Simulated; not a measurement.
# NF3, r2SCAN: a self-consistent calculation at fixed positions

Program: an electronic-structure code (development build), plane waves with its own PAW datasets. The system is an isolated atom, molecule or cluster in a periodic box.

## Input

Lengths are in Å, energies in eV and positions fractional. Keys for the starting density, mixing and convergence are left out.

```yaml
crystal:
  lattice:
    - [12.704262, 0.0, 0.0]
    - [0.0, 12.803898, 0.0]
    - [0.0, 0.0, 11.362184]
  atoms:
    - { symbol: "N", position: [0.482112596, 0.513258117, 0.490931979] }
    - { symbol: F, position: [0.423573639, 0.579722488, 0.526394709] }
    - { symbol: F, position: [0.576426361, 0.532100997, 0.478638069] }
    - { symbol: F, position: [0.457172195, 0.420277512, 0.473605291] }
kpoints:
  mp_grid: { grid: [1, 1, 1], shift: [0.0, 0.0, 0.0] }
magnetization:
  spin_polarized: false
scf:
  occupations: { method: fermi_dirac }
  lower_state_search: "off"
hamiltonian:
  pseudopotentials: { kind: paw }
  xc: r2scan
basis:
  ecutwfc: 500
```

## Result

- Free energy: -2802.4691 eV per cell, -700.6173 eV per atom (its zero depends on the PAW datasets)
- Energy extrapolated to zero smearing: -2802.4691 eV per cell
- Valence electrons: 26
- k-points at the start of the run: 1
- Spin: not polarised

Electrons near each atom are the smooth valence density's integral over a sphere (radii in Å: N 1.02, F 0.96). The spheres may overlap, only waves up to 11 Å⁻¹ are summed, and the values aren't ionic charges.

| Atom | Electrons |
|---|---|
| N 1 | 7.45 |
| F 2 | 7.13 |
| F 3 | 7.07 |
| F 4 | 7.03 |

Long-wave Fourier components of the smooth valence density, as its integral over the cell times exp(-iG·r), in electrons:

| h k l | d, Å | Re | Im |
|---|---|---|---|
| 0 1 0 | 12.804 | -23.7 | 1.77 |
| 1 0 0 | 12.704 | -23.7 | -2.36 |
| 0 0 1 | 11.362 | -25.1 | -1.21 |
| 1 1 0 | 9.018 | 21.6 | 0.44 |
| 1 -1 0 | 9.018 | 21.5 | 3.10 |
| 0 1 1 | 8.498 | 22.0 | -0.55 |
| 0 1 -1 | 8.498 | 23.8 | -2.89 |
| 1 0 1 | 8.469 | 23.5 | 3.44 |
| 1 0 -1 | 8.469 | 22.3 | 1.09 |
| 1 1 1 | 7.064 | -20.6 | -1.06 |
| 1 1 -1 | 7.064 | -21.1 | 0.26 |
| 1 -1 1 | 7.064 | -22.2 | -4.58 |
| 1 -1 -1 | 7.064 | -19.4 | -1.39 |
| 0 2 0 | 6.402 | 17.5 | -3.31 |

This state isn't known to be the ground state.
